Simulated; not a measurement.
# O4Zr2, r2SCAN: a self-consistent calculation at fixed positions

Program: an electronic-structure code (development build), plane waves with its own PAW datasets. The cell is strained, with displaced atoms. It was generated, and needn't be a real material.

## Input

Lengths are in Å, energies in eV and positions fractional. Keys for the starting density, mixing and convergence are left out.

```yaml
crystal:
  lattice:
    - [3.46748075, -0.02274249, 0.03980526]
    - [-0.02274249, 3.52745412, -0.01833688]
    - [0.057429, -0.02645551, 5.01200689]
  atoms:
    - { symbol: O, position: [0.01114582, 0.46214704, 0.03948576] }
    - { symbol: O, position: [0.98262357, 0.47819878, 0.53893012] }
    - { symbol: O, position: [0.48513511, 0.02168274, 0.43874143] }
    - { symbol: O, position: [0.50407043, 0.98750276, 0.94532638] }
    - { symbol: Zr, position: [0.98460412, 0.03038508, 0.0070773] }
    - { symbol: Zr, position: [0.50904601, 0.49851643, 0.5030754] }
kpoints:
  mp_grid: { grid: [5, 5, 4], shift: [0.0, 0.0, 0.0] }
magnetization:
  spin_polarized: false
scf:
  occupations: { method: fermi_dirac }
  lower_state_search: "off"
hamiltonian:
  pseudopotentials: { kind: paw }
  xc: r2scan
basis:
  ecutwfc: 500
```

## Result

- Free energy: -10660.6015 eV per cell, -1776.7669 eV per atom (its zero depends on the PAW datasets)
- Energy extrapolated to zero smearing: -10660.6015 eV per cell
- Valence electrons: 48
- k-points at the start of the run: 51
- Spin: not polarised

Electrons near each atom are the smooth valence density's integral over a sphere (radii in Å: O 0.95, Zr 1.40). The spheres may overlap, only waves up to 11 Å⁻¹ are summed, and the values aren't ionic charges.

| Atom | Electrons |
|---|---|
| O 1 | 6.33 |
| O 2 | 6.22 |
| O 3 | 6.12 |
| O 4 | 6.16 |
| Zr 5 | 13.14 |
| Zr 6 | 12.64 |

Long-wave Fourier components of the smooth valence density, as its integral over the cell times exp(-iG·r), in electrons:

| h k l | d, Å | Re | Im |
|---|---|---|---|
| 0 0 1 | 5.011 | 0.09 | -0.45 |
| 0 1 0 | 3.527 | 0.08 | -3.53 |
| 1 0 0 | 3.467 | -0.01 | 0.93 |
| 0 1 -1 | 2.898 | 12.2 | -0.03 |
| 1 0 1 | 2.882 | 10.9 | -0.28 |
| 0 1 1 | 2.870 | 11.0 | -1.11 |
| 1 0 -1 | 2.821 | 11.4 | 0.17 |
| 0 0 2 | 2.505 | 23.1 | 0.93 |
| 1 -1 0 | 2.488 | -6.54 | 1.86 |
| 1 1 0 | 2.457 | -6.50 | -2.33 |
| 1 -1 1 | 2.250 | -0.20 | 3.47 |
| 1 1 1 | 2.214 | 0.07 | -0.18 |
| 1 -1 -1 | 2.208 | 0.05 | 3.42 |
| 1 1 -1 | 2.198 | -0.27 | -0.27 |

This state isn't known to be the ground state.
